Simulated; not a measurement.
# TiS2LiGd6Ni2Co2, a composed functional: a self-consistent calculation at fixed positions

Program: an electronic-structure code (development build), plane waves with its own PAW datasets. The cell is a stack of two films. It was generated, and needn't be a real material.

## Input

Lengths are in Å, energies in eV and positions fractional. Keys for the starting density, mixing and convergence are left out.

```yaml
crystal:
  lattice:
    - [7.030869, 0.048216, -0.005899]
    - [-0.967474, -3.523893, 0.004117]
    - [-0.010661, -0.012033, 12.456517]
  atoms:
    - { symbol: Ti, position: [0.958564, 0.374937, 0.038453] }
    - { symbol: S, position: [0.060696, 0.961263, 0.163964] }
    - { symbol: S, position: [0.608735, 0.240576, 0.134187] }
    - { symbol: Li, position: [0.340559, 0.611193, 0.138658] }
    - { symbol: Gd, position: [0.505138, 0.239437, 0.59247] }
    - { symbol: Gd, position: [0.014592, 0.493212, 0.591671] }
    - { symbol: Gd, position: [0.675756, 0.347592, 0.861468] }
    - { symbol: Gd, position: [0.874713, 0.42706, 0.312459] }
    - { symbol: Gd, position: [0.121159, 0.094069, 0.826352] }
    - { symbol: Gd, position: [0.408476, 0.690772, 0.366941] }
    - { symbol: Ni, position: [0.781806, 0.900952, 0.484405] }
    - { symbol: Ni, position: [0.745488, 0.893038, 0.690629] }
    - { symbol: Co, position: [0.126784, 0.063149, 0.412913] }
    - { symbol: Co, position: [0.428055, 0.722685, 0.752722] }
kpoints:
  mp_grid: { grid: [3, 5, 2], shift: [0.0, 0.5, 0.0] }
magnetization:
  spin_polarized: false
scf:
  occupations: { method: fermi_dirac }
  lower_state_search: "off"
hamiltonian:
  pseudopotentials: { kind: paw }
  xc: { exchange: { b88: 0.18, rpw86: 0.82 }, correlation: pbesol }
basis:
  ecutwfc: 420
```

## Result

- Free energy: -82984.1414 eV per cell, -5927.4387 eV per atom (its zero depends on the PAW datasets)
- Energy extrapolated to zero smearing: -82982.7680 eV per cell
- Valence electrons: 205
- k-points at the start of the run: 16
- Spin: not polarised

Electrons near each atom are the smooth valence density's integral over a sphere (radii in Å: Ti 1.40, S 1.32, Li 1.40, Gd 1.40, Ni 1.38, Co 1.39). The spheres may overlap, only waves up to 11 Å⁻¹ are summed, and the values aren't ionic charges.

| Atom | Electrons |
|---|---|
| Ti 1 | 10.76 |
| S 2 | 5.43 |
| S 3 | 5.28 |
| Li 4 | 2.67 |
| Gd 5 | 16.01 |
| Gd 6 | 15.95 |
| Gd 7 | 15.93 |
| Gd 8 | 15.93 |
| Gd 9 | 15.90 |
| Gd 10 | 15.97 |
| Ni 11 | 17.76 |
| Ni 12 | 17.87 |
| Co 13 | 16.69 |
| Co 14 | 16.73 |

Long-wave Fourier components of the smooth valence density, as its integral over the cell times exp(-iG·r), in electrons:

| h k l | d, Å | Re | Im |
|---|---|---|---|
| 0 0 1 | 12.457 | -46.2 | 27.3 |
| 1 0 0 | 6.767 | 11.5 | 22.1 |
| 0 0 2 | 6.228 | -10.0 | 15.6 |
| 1 0 -1 | 5.949 | 10.9 | 14.6 |
| 1 0 1 | 5.944 | -8.84 | -23.3 |
| 1 0 -2 | 4.585 | 4.57 | 0.76 |
| 1 0 2 | 4.580 | 31.5 | 9.22 |
| 0 0 3 | 4.152 | -0.52 | -21.7 |
| 1 0 -3 | 3.541 | 16.1 | -1.32 |
| 1 -1 0 | 3.538 | 0.85 | 16.1 |
| 1 0 3 | 3.537 | -16.7 | 7.29 |
| 0 1 0 | 3.517 | 6.77 | -4.13 |
| 1 -1 -1 | 3.406 | -6.74 | -21.1 |
| 1 -1 1 | 3.401 | -19.6 | -3.03 |

This state isn't known to be the ground state.
